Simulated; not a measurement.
# Re8Hf4, a composed functional: a self-consistent calculation at fixed positions

Program: an electronic-structure code (development build), plane waves with its own PAW datasets. The cell is a known structure type with other elements put in, then strained and with its atoms displaced. It was generated, and needn't be a real material.

## Input

Lengths are in Å, energies in eV and positions fractional. Keys for the starting density, mixing and convergence are left out.

```yaml
crystal:
  lattice:
    - [5.258391, 0.006913, -0.004475]
    - [-2.623209, 4.551955, -0.008718]
    - [-0.007295, -0.02062, 8.590277]
  atoms:
    - { symbol: Re, position: [0.987294, 0.989868, 0.001417] }
    - { symbol: Re, position: [0.008644, 0.003811, 0.500073] }
    - { symbol: Hf, position: [0.346073, 0.685089, 0.068725] }
    - { symbol: Hf, position: [0.677726, 0.325379, 0.560209] }
    - { symbol: Hf, position: [0.323847, 0.670702, 0.429859] }
    - { symbol: Hf, position: [0.685349, 0.338709, 0.93788] }
    - { symbol: Re, position: [0.828969, 0.660212, 0.252475] }
    - { symbol: Re, position: [0.165825, 0.835092, 0.745046] }
    - { symbol: Re, position: [0.335899, 0.164188, 0.248217] }
    - { symbol: Re, position: [0.160475, 0.331594, 0.757146] }
    - { symbol: Re, position: [0.834491, 0.177538, 0.251259] }
    - { symbol: Re, position: [0.660569, 0.829869, 0.752211] }
kpoints:
  mp_grid: { grid: [4, 4, 2], shift: [0.0, 0.5, 0.0] }
magnetization:
  spin_polarized: false
scf:
  occupations: { method: cold, width: 0.2862 }
  lower_state_search: "off"
hamiltonian:
  pseudopotentials: { kind: paw }
  xc: { exchange: r2scan, correlation: pbe }
basis:
  ecutwfc: 500
```

## Result

- Free energy: -149957.6151 eV per cell, -12496.4679 eV per atom (its zero depends on the PAW datasets)
- Energy extrapolated to zero smearing: -149957.6051 eV per cell
- Valence electrons: 224
- k-points at the start of the run: 16
- Spin: not polarised

Electrons near each atom are the smooth valence density's integral over a sphere (radii in Å: Re 1.40, Hf 1.40). The spheres may overlap, only waves up to 11 Å⁻¹ are summed, and the values aren't ionic charges.

| Atom | Electrons |
|---|---|
| Re 1 | 13.96 |
| Re 2 | 13.95 |
| Hf 3 | 23.95 |
| Hf 4 | 23.93 |
| Hf 5 | 23.94 |
| Hf 6 | 23.93 |
| Re 7 | 13.99 |
| Re 8 | 13.96 |
| Re 9 | 13.97 |
| Re 10 | 13.94 |
| Re 11 | 13.99 |
| Re 12 | 13.94 |

Long-wave Fourier components of the smooth valence density, as its integral over the cell times exp(-iG·r), in electrons:

| h k l | d, Å | Re | Im |
|---|---|---|---|
| 0 0 1 | 8.590 | 0.20 | -2.47 |
| 1 0 0 | 4.559 | -5.71 | 2.67 |
| 0 1 0 | 4.555 | -6.55 | 1.18 |
| 1 -1 0 | 4.549 | -15.8 | 0.38 |
| 0 0 2 | 4.295 | 13.0 | 1.28 |
| 1 0 -1 | 4.034 | 8.58 | -0.01 |
| 0 1 -1 | 4.032 | -10.0 | 1.09 |
| 1 -1 1 | 4.022 | 9.49 | 2.72 |
| 1 0 1 | 4.021 | -11.8 | 5.34 |
| 1 -1 -1 | 4.019 | -5.87 | 0.37 |
| 0 1 1 | 4.016 | 9.81 | 2.65 |
| 0 1 -2 | 3.133 | -14.1 | 2.21 |
| 1 0 -2 | 3.132 | -13.6 | 1.51 |
| 1 -1 2 | 3.124 | -18.6 | -1.35 |

This state isn't known to be the ground state.
